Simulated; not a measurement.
# Ti2As2Te2, PBE: a self-consistent calculation at fixed positions

Program: an electronic-structure code (development build), plane waves with its own PAW datasets. The cell matches entry 4313611 of the Crystallography Open Database, at 1.049 times its volume per atom.

## Input

Lengths are in Å, energies in eV and positions fractional. Keys for the starting density, mixing and convergence are left out.

```yaml
crystal:
  lattice:
    - [0.0, 5.332865, 0.0]
    - [3.630018, 0.0, 0.0]
    - [1.815009, 2.666432, -6.499083]
  atoms:
    - { symbol: Ti, position: [0.11847, 0.61847, 0.76306] }
    - { symbol: Ti, position: [0.88153, 0.38153, 0.23694] }
    - { symbol: As, position: [0.25672, 0.0, 0.0] }
    - { symbol: As, position: [0.74328, 0.0, 0.0] }
    - { symbol: Te, position: [0.29073, 0.29073, 0.41854] }
    - { symbol: Te, position: [0.70927, 0.70927, 0.58146] }
kpoints:
  mp_grid: { grid: [4, 5, 3], shift: [0.5, 0.5, 0.5] }
magnetization:
  spin_polarized: false
scf:
  occupations: { method: fermi_dirac }
  lower_state_search: "off"
hamiltonian:
  pseudopotentials: { kind: paw }
  xc: pbe
basis:
  ecutwfc: 420
```

## Result

- Free energy: -28675.6847 eV per cell, -4779.2808 eV per atom (its zero depends on the PAW datasets)
- Energy extrapolated to zero smearing: -28675.6683 eV per cell
- Valence electrons: 86
- k-points at the start of the run: 30
- Spin: not polarised

Electrons near each atom are the smooth valence density's integral over a sphere (radii in Å: Ti 1.40, As 1.40, Te 1.40). The spheres may overlap, only waves up to 11 Å⁻¹ are summed, and the values aren't ionic charges.

| Atom | Electrons |
|---|---|
| Ti 1 | 10.83 |
| Ti 2 | 10.83 |
| As 3 | 14.09 |
| As 4 | 14.09 |
| Te 5 | 14.15 |
| Te 6 | 14.15 |

Long-wave Fourier components of the smooth valence density, as its integral over the cell times exp(-iG·r), in electrons:

| h k l | d, Å | Re | Im |
|---|---|---|---|
| 0 0 1 | 6.499 | 4.45 | 0.00 |
| 1 0 0 | 4.934 | 6.75 | 0.00 |
| 1 0 1 | 4.934 | 6.75 | 0.00 |
| 0 1 0 | 3.496 | 4.66 | 0.00 |
| 0 1 1 | 3.496 | 4.66 | 0.00 |
| 1 0 -1 | 3.363 | 3.70 | 0.00 |
| 1 0 2 | 3.363 | 3.70 | 0.00 |
| 0 0 2 | 3.249 | 16.3 | 0.00 |
| 1 1 1 | 3.001 | 3.43 | 0.00 |
| 1 -1 0 | 3.001 | 3.43 | 0.00 |
| 0 1 2 | 2.783 | 39.5 | 0.00 |
| 0 1 -1 | 2.783 | 39.5 | 0.00 |
| 1 1 0 | 2.724 | -16.8 | 0.00 |
| 1 -1 1 | 2.724 | -16.8 | 0.00 |

This state isn't known to be the ground state.
